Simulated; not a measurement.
# BaTiO3, r2SCAN: a self-consistent calculation at fixed positions

Program: an electronic-structure code (development build), plane waves with its own PAW datasets. The cell matches entry 2100858 of the Crystallography Open Database, at 0.983 times its volume per atom.

## Input

Lengths are in Å, energies in eV and positions fractional. Keys for the starting density, mixing and convergence are left out.

```yaml
crystal:
  lattice:
    - [3.977102, 0.0, 0.0]
    - [0.0, 3.977102, 0.0]
    - [0.0, 0.0, 3.995198]
  atoms:
    - { symbol: Ba, position: [0.0, 0.0, 0.0] }
    - { symbol: Ti, position: [0.5, 0.5, 0.482] }
    - { symbol: O, position: [0.5, 0.5, 0.016] }
    - { symbol: O, position: [0.5, 0.0, 0.515] }
    - { symbol: O, position: [0.0, 0.5, 0.515] }
kpoints:
  mp_grid: { grid: [5, 5, 5], shift: [0.5, 0.5, 0.0] }
magnetization:
  spin_polarized: false
scf:
  occupations: { method: fermi_dirac, width: 0.0319 }
  lower_state_search: "off"
hamiltonian:
  pseudopotentials: { kind: paw }
  xc: r2scan
basis:
  ecutwfc: 500
```

## Result

- Free energy: -10183.7993 eV per cell, -2036.7599 eV per atom (its zero depends on the PAW datasets)
- Energy extrapolated to zero smearing: -10183.7993 eV per cell
- Valence electrons: 40
- k-points at the start of the run: 18
- Spin: not polarised

Electrons near each atom are the smooth valence density's integral over a sphere (radii in Å: Ba 1.40, Ti 1.40, O 0.95). The spheres may overlap, only waves up to 11 Å⁻¹ are summed, and the values aren't ionic charges.

| Atom | Electrons |
|---|---|
| Ba 1 | 7.45 |
| Ti 2 | 11.79 |
| O 3 | 5.76 |
| O 4 | 5.75 |
| O 5 | 5.75 |

Long-wave Fourier components of the smooth valence density, as its integral over the cell times exp(-iG·r), in electrons:

| h k l | d, Å | Re | Im |
|---|---|---|---|
| 0 0 1 | 3.995 | -8.46 | -0.53 |
| 0 1 0 | 3.977 | -8.51 | 0.00 |
| 1 0 0 | 3.977 | -8.51 | 0.00 |
| 0 1 1 | 2.819 | 5.43 | 1.23 |
| 0 1 -1 | 2.819 | 5.43 | -1.23 |
| 1 0 1 | 2.819 | 5.43 | 1.23 |
| 1 0 -1 | 2.819 | 5.43 | -1.23 |
| 1 1 0 | 2.812 | 5.42 | 0.00 |
| 1 -1 0 | 2.812 | 5.42 | 0.00 |
| 1 1 1 | 2.300 | 7.05 | -1.71 |
| 1 1 -1 | 2.300 | 7.05 | 1.71 |
| 1 -1 1 | 2.300 | 7.05 | -1.71 |
| 1 -1 -1 | 2.300 | 7.05 | 1.71 |
| 0 0 2 | 1.998 | 14.5 | -0.72 |

This state isn't known to be the ground state.
